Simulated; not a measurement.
# B5W2, PBE: a self-consistent calculation at fixed positions

Program: an electronic-structure code (development build), plane waves with its own PAW datasets. The cell is strained, with displaced atoms. It was generated, and needn't be a real material.

## Input

Lengths are in Å, energies in eV and positions fractional. Keys for the starting density, mixing and convergence are left out.

```yaml
crystal:
  lattice:
    - [1.560471, 2.637643, -0.041561]
    - [-1.533429, 2.62203, -0.086732]
    - [0.095651, -1.92485, 7.015931]
  atoms:
    - { symbol: B, position: [0.184576, 0.18128, 0.562286] }
    - { symbol: B, position: [0.811858, 0.820436, 0.444541] }
    - { symbol: B, position: [0.339743, 0.32872, 0.000647] }
    - { symbol: B, position: [0.684109, 0.675079, 0.016957] }
    - { symbol: B, position: [0.487021, 0.510694, 0.503999] }
    - { symbol: W, position: [0.092871, 0.081939, 0.229645] }
    - { symbol: W, position: [0.917497, 0.913421, 0.782843] }
kpoints:
  mp_grid: { grid: [7, 7, 3], shift: [0.0, 0.5, 0.5] }
magnetization:
  spin_polarized: false
scf:
  occupations: { method: fermi_dirac }
hamiltonian:
  pseudopotentials: { kind: paw }
  xc: pbe
basis:
  ecutwfc: 420
```

## Result

- Free energy: -21547.2801 eV per cell, -3078.1829 eV per atom (its zero depends on the PAW datasets)
- Energy extrapolated to zero smearing: -21547.2383 eV per cell
- Valence electrons: 43
- k-points at the start of the run: 74
- Spin: not polarised

Electrons near each atom are the smooth valence density's integral over a sphere (radii in Å: B 1.15, W 1.40). The spheres may overlap, only waves up to 11 Å⁻¹ are summed, and the values aren't ionic charges.

| Atom | Electrons |
|---|---|
| B 1 | 3.66 |
| B 2 | 3.66 |
| B 3 | 3.61 |
| B 4 | 3.62 |
| B 5 | 3.60 |
| W 6 | 13.01 |
| W 7 | 12.92 |

Long-wave Fourier components of the smooth valence density, as its integral over the cell times exp(-iG·r), in electrons:

| h k l | d, Å | Re | Im |
|---|---|---|---|
| 0 0 1 | 6.965 | 1.85 | -0.28 |
| 0 0 2 | 3.482 | -8.63 | 0.70 |
| 1 0 0 | 2.657 | 9.45 | -0.36 |
| 1 1 -1 | 2.623 | 10.3 | 0.28 |
| 0 1 0 | 2.615 | 9.47 | 0.24 |
| 0 1 -1 | 2.602 | 6.20 | 0.31 |
| 1 0 -1 | 2.594 | 6.43 | 0.16 |
| 1 1 0 | 2.519 | 3.89 | 0.01 |
| 1 1 -2 | 2.395 | -1.64 | -0.05 |
| 1 0 1 | 2.384 | -3.95 | 0.46 |
| 0 0 3 | 2.321 | -4.83 | 0.41 |
| 0 1 1 | 2.318 | -3.61 | 0.05 |
| 0 1 -2 | 2.292 | -6.75 | -0.62 |
| 1 0 -2 | 2.254 | -6.42 | -0.34 |

This state isn't known to be the ground state.
